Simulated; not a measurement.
# Ni2F4, a composed functional: a self-consistent calculation at fixed positions

Program: an electronic-structure code (development build), plane waves with its own PAW datasets. The cell matches entry 9007538 of the Crystallography Open Database, at 0.966 times its volume per atom.

## Input

Lengths are in Å, energies in eV and positions fractional. Keys for the starting density, mixing and convergence are left out.

```yaml
crystal:
  lattice:
    - [4.59581619, 0.0, 0.0]
    - [0.0, 4.59581619, 0.0]
    - [0.0, 0.0, 3.04799732]
  atoms:
    - { symbol: Ni, position: [0.0, 0.0, 0.0], spin: 2.0 }
    - { symbol: Ni, position: [0.5, 0.5, 0.5], spin: 2.0 }
    - { symbol: F, position: [0.3012, 0.3012, 0.0] }
    - { symbol: F, position: [0.1988, 0.8012, 0.5] }
    - { symbol: F, position: [0.6988, 0.6988, 0.0] }
    - { symbol: F, position: [0.8012, 0.1988, 0.5] }
kpoints:
  mp_grid: { grid: [2, 2, 4], shift: [0, 0, 0] }
magnetization:
  spin_polarized: true
scf:
  occupations: { method: gaussian, width: 0.163 }
  lower_state_search: full
hamiltonian:
  pseudopotentials: { kind: paw }
  xc: { exchange: pbesol, correlation: pbesol, exx: { coeff: 0.158 } }
basis:
  ecutwfc: 420
```

## Result

The hybrid ran on the mesh above. Its free energy and density were then corrected to a 4×4×6 mesh, by adding the change that a PBEsol run showed between the two meshes.

- Free energy: -14828.7197 eV per cell, -2471.4533 eV per atom (its zero depends on the PAW datasets)
- Valence electrons: 64
- Spin: collinear
- Total spin moment of the cell: about 0.0 μB

Electrons near each atom are the smooth valence density's integral over a sphere (radii in Å: Ni 1.38, F 0.96). The spheres may overlap, only waves up to 11 Å⁻¹ are summed, and the values aren't ionic charges. The spin moments are the program's own, from other spheres that don't overlap.

| Atom | Electrons | Spin moment, μB |
|---|---|---|
| Ni 1 | 17.75 | -1.70 |
| Ni 2 | 17.75 | 1.70 |
| F 3 | 6.76 | 0.04 |
| F 4 | 6.76 | -0.04 |
| F 5 | 6.76 | 0.04 |
| F 6 | 6.76 | -0.04 |

Long-wave Fourier components of the smooth valence density, as its integral over the cell times exp(-iG·r), in electrons:

| h k l | d, Å | Re | Im |
|---|---|---|---|
| 1 1 0 | 3.250 | 29.9 | 0.00 |
| 1 -1 0 | 3.250 | 29.9 | 0.00 |
| 0 1 1 | 2.540 | 18.4 | 0.00 |
| 0 1 -1 | 2.540 | 18.4 | 0.00 |
| 1 0 1 | 2.540 | 18.4 | 0.00 |
| 1 0 -1 | 2.540 | 18.4 | 0.00 |
| 0 2 0 | 2.298 | 8.69 | 0.00 |
| 2 0 0 | 2.298 | 8.69 | 0.00 |
| 1 1 1 | 2.223 | -16.0 | 0.00 |
| 1 1 -1 | 2.223 | -16.0 | 0.00 |
| 1 -1 1 | 2.223 | 16.0 | 0.00 |
| 1 -1 -1 | 2.223 | 16.0 | 0.00 |
| 1 2 0 | 2.055 | 9.35 | 0.00 |
| 1 -2 0 | 2.055 | -9.35 | 0.00 |

This state isn't known to be the ground state.
